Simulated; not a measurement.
# CsH, a composed functional: a self-consistent calculation at fixed positions

Program: an electronic-structure code (development build), plane waves with its own PAW datasets. The cell matches entry 9008622 of the Crystallography Open Database, at 1.018 times its volume per atom.

## Input

Lengths are in Å, energies in eV and positions fractional. Keys for the starting density, mixing and convergence are left out.

```yaml
crystal:
  lattice:
    - [0.0, 3.206712, 3.206712]
    - [3.206712, 0.0, 3.206712]
    - [3.206712, 3.206712, 0.0]
  atoms:
    - { symbol: Cs, position: [0.0, 0.0, 0.0] }
    - { symbol: H, position: [0.5, 0.5, 0.5] }
kpoints:
  mp_grid: { grid: [5, 5, 5], shift: [0.0, 0.0, 0.0] }
magnetization:
  spin_polarized: false
scf:
  occupations: { method: methfessel_paxton, width: 0.0151 }
  lower_state_search: "off"
hamiltonian:
  pseudopotentials: { kind: paw }
  xc: { exchange: r2scan, correlation: pbe }
basis:
  ecutwfc: 500
```

## Result

- Free energy: -5702.0304 eV per cell, -2851.0152 eV per atom (its zero depends on the PAW datasets)
- Energy extrapolated to zero smearing: -5702.0304 eV per cell
- Valence electrons: 10
- k-points at the start of the run: 10
- Spin: not polarised

Electrons near each atom are the smooth valence density's integral over a sphere (radii in Å: Cs 1.40, H 0.66). The spheres may overlap, only waves up to 11 Å⁻¹ are summed, and the values aren't ionic charges.

| Atom | Electrons |
|---|---|
| Cs 1 | 6.69 |
| H 2 | 0.60 |

Long-wave Fourier components of the smooth valence density, as its integral over the cell times exp(-iG·r), in electrons:

| h k l | d, Å | Re | Im |
|---|---|---|---|
| 0 1 0 | 3.703 | 3.21 | 0.00 |
| 1 0 0 | 3.703 | 3.21 | 0.00 |
| 1 1 1 | 3.703 | 3.21 | 0.00 |
| 0 0 1 | 3.703 | 3.21 | 0.00 |
| 0 1 1 | 3.207 | 4.36 | 0.00 |
| 1 0 1 | 3.207 | 4.36 | 0.00 |
| 1 1 0 | 3.207 | 4.36 | 0.00 |
| 1 1 2 | 2.268 | 1.81 | 0.00 |
| 1 2 1 | 2.268 | 1.81 | 0.00 |
| 1 -1 0 | 2.268 | 1.81 | 0.00 |
| 2 1 1 | 2.268 | 1.81 | 0.00 |
| 0 1 -1 | 2.268 | 1.81 | 0.00 |
| 1 0 -1 | 2.268 | 1.81 | 0.00 |
| 0 1 2 | 1.934 | 0.05 | 0.00 |

This state isn't known to be the ground state.
